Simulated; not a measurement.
# Ba2CoO6W, r2SCAN: a self-consistent calculation at fixed positions

Program: an electronic-structure code (development build), plane waves with its own PAW datasets. The cell matches entry 4031514 of the Crystallography Open Database, at 1.023 times its volume per atom.

## Input

Lengths are in Å, energies in eV and positions fractional. Keys for the starting density, mixing and convergence are left out.

```yaml
crystal:
  lattice:
    - [0.0, 4.0849, 4.0849]
    - [4.0849, 0.0, 4.0849]
    - [4.0849, 4.0849, 0.0]
  atoms:
    - { symbol: Ba, position: [0.25, 0.25, 0.25] }
    - { symbol: Ba, position: [0.75, 0.75, 0.75] }
    - { symbol: Co, position: [0.0, 0.0, 0.0] }
    - { symbol: O, position: [0.7375, 0.2625, 0.2625] }
    - { symbol: O, position: [0.2625, 0.7375, 0.2625] }
    - { symbol: O, position: [0.2625, 0.7375, 0.7375] }
    - { symbol: O, position: [0.7375, 0.2625, 0.7375] }
    - { symbol: O, position: [0.2625, 0.2625, 0.7375] }
    - { symbol: O, position: [0.7375, 0.7375, 0.2625] }
    - { symbol: W, position: [0.5, 0.5, 0.5] }
kpoints:
  mp_grid: { grid: [4, 4, 4], shift: [0.0, 0.0, 0.0] }
magnetization:
  spin_polarized: false
scf:
  occupations: { method: fermi_dirac }
  lower_state_search: "off"
hamiltonian:
  pseudopotentials: { kind: paw }
  xc: r2scan
basis:
  ecutwfc: 500
```

## Result

- Free energy: -30878.2660 eV per cell, -3087.8266 eV per atom (its zero depends on the PAW datasets)
- Energy extrapolated to zero smearing: -30878.1925 eV per cell
- Valence electrons: 87
- k-points at the start of the run: 8
- Spin: not polarised

Electrons near each atom are the smooth valence density's integral over a sphere (radii in Å: Ba 1.40, Co 1.39, O 0.95, W 1.40). The spheres may overlap, only waves up to 11 Å⁻¹ are summed, and the values aren't ionic charges.

| Atom | Electrons |
|---|---|
| Ba 1 | 7.37 |
| Ba 2 | 7.37 |
| Co 3 | 16.37 |
| O 4 | 5.74 |
| O 5 | 5.74 |
| O 6 | 5.74 |
| O 7 | 5.74 |
| O 8 | 5.74 |
| O 9 | 5.74 |
| W 10 | 13.31 |

Long-wave Fourier components of the smooth valence density, as its integral over the cell times exp(-iG·r), in electrons:

| h k l | d, Å | Re | Im |
|---|---|---|---|
| 0 0 1 | 4.717 | 1.95 | 0.00 |
| 0 1 0 | 4.717 | 1.95 | 0.00 |
| 1 0 0 | 4.717 | 1.95 | 0.00 |
| 1 1 1 | 4.717 | 1.95 | 0.00 |
| 0 1 1 | 4.085 | 23.3 | 0.00 |
| 1 0 1 | 4.085 | 23.3 | 0.00 |
| 1 1 0 | 4.085 | 23.3 | 0.00 |
| 0 1 -1 | 2.889 | 16.8 | 0.00 |
| 1 0 -1 | 2.889 | 16.8 | 0.00 |
| 1 1 2 | 2.889 | 16.8 | 0.00 |
| 1 2 1 | 2.889 | 16.8 | 0.00 |
| 1 -1 0 | 2.889 | 16.8 | 0.00 |
| 2 1 1 | 2.889 | 16.8 | 0.00 |
| 0 1 2 | 2.463 | 6.26 | 0.00 |

This state isn't known to be the ground state.
